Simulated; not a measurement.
# C4K2Cr2, LDA +U with spin-orbit coupling: a self-consistent calculation at fixed positions

Program: an electronic-structure code (development build), plane waves with its own PAW datasets. The cell is a known structure type with other elements put in, at an estimated volume. It was generated, and needn't be a real material.

## Input

Lengths are in Å, energies in eV and positions fractional. Keys for the starting density, mixing and convergence are left out.

```yaml
crystal:
  lattice:
    - [4.938866, 0.0, 0.0]
    - [0.0, 4.938866, 0.0]
    - [0.0, 0.0, 7.652838]
  atoms:
    - { symbol: C, position: [0.1223, 0.5, 0.5] }
    - { symbol: C, position: [0.5, 0.1223, 0.0] }
    - { symbol: C, position: [0.8777, 0.5, 0.5] }
    - { symbol: C, position: [0.5, 0.8777, 0.0] }
    - { symbol: K, position: [0.0, 0.0, 0.25] }
    - { symbol: K, position: [0.0, 0.0, 0.75] }
    - { symbol: Cr, position: [0.5, 0.5, 0.0], spin: 3, spin_axis: [0.0, 0.0, 1.0] }
    - { symbol: Cr, position: [0.5, 0.5, 0.5], spin: -3, spin_axis: [0.0, 0.0, 1.0] }
kpoints:
  mp_grid: { grid: [4, 4, 3], shift: [0.0, 0.0, 0.5] }
magnetization:
  noncollinear: true
  spin_orbit: true
scf:
  occupations: { method: fermi_dirac }
hamiltonian:
  pseudopotentials: { kind: paw_fr }
  xc: lda
  hubbard:
    projectors: all-electron-ortho-atomic
    sites: [{ species: Cr, l: d, u_eff: 1.61 }]
basis:
  ecutwfc: 420
```

## Result

- Free energy: -10601.0895 eV per cell, -1325.1362 eV per atom (its zero depends on the PAW datasets)
- Energy extrapolated to zero smearing: -10601.0680 eV per cell
- Valence electrons: 62
- k-points at the start of the run: 12
- Spin: spinor wavefunctions
- Total spin moment of the cell: about (0.0, 0.0, 0.0) μB

Electrons near each atom are the smooth valence density's integral over a sphere (radii in Å: C 1.06, K 1.40, Cr 1.40). The spheres may overlap, only waves up to 11 Å⁻¹ are summed, and the values aren't ionic charges. The spin moments are the program's own, under a smooth weight round each atom that overlaps its neighbours', so an atom can show some of a neighbour's spin and they needn't add up to the total.

| Atom | Electrons | Spin moment (x, y, z), μB |
|---|---|---|
| C 1 | 4.47 | 0.00, 0.00, -0.29 |
| C 2 | 4.47 | 0.00, 0.00, 0.29 |
| C 3 | 4.47 | 0.00, 0.00, -0.29 |
| C 4 | 4.47 | 0.00, 0.00, 0.29 |
| K 5 | 7.81 | 0.00, 0.00, 0.00 |
| K 6 | 7.81 | 0.00, 0.00, 0.00 |
| Cr 7 | 13.65 | 0.00, 0.00, 3.46 |
| Cr 8 | 13.65 | 0.00, 0.00, -3.46 |

Eigenvalues of the Hubbard occupation matrices (spin and orbital together):

- Cr 7 3d: 0.00 0.01 0.05 0.05 0.21 0.76 0.88 0.89 0.99 0.99
- Cr 8 3d: 0.00 0.01 0.05 0.05 0.21 0.76 0.88 0.89 0.99 0.99

Long-wave Fourier components of the smooth valence density, as its integral over the cell times exp(-iG·r), in electrons:

| h k l | d, Å | Re | Im |
|---|---|---|---|
| 0 1 0 | 4.939 | -11.7 | 0.00 |
| 1 0 0 | 4.939 | -11.7 | 0.00 |
| 0 1 1 | 4.150 | 10.8 | 0.00 |
| 0 1 -1 | 4.150 | 10.8 | 0.00 |
| 1 0 1 | 4.150 | -10.8 | 0.00 |
| 1 0 -1 | 4.150 | -10.8 | 0.00 |
| 0 0 2 | 3.826 | 21.1 | 0.00 |
| 1 1 0 | 3.492 | 24.0 | 0.00 |
| 1 -1 0 | 3.492 | 24.0 | 0.00 |
| 0 1 2 | 3.025 | -30.5 | 0.00 |
| 0 1 -2 | 3.025 | -30.5 | 0.00 |
| 1 0 2 | 3.025 | -30.5 | 0.00 |
| 1 0 -2 | 3.025 | -30.5 | 0.00 |
| 1 1 2 | 2.579 | 2.72 | 0.00 |

This state isn't known to be the ground state.
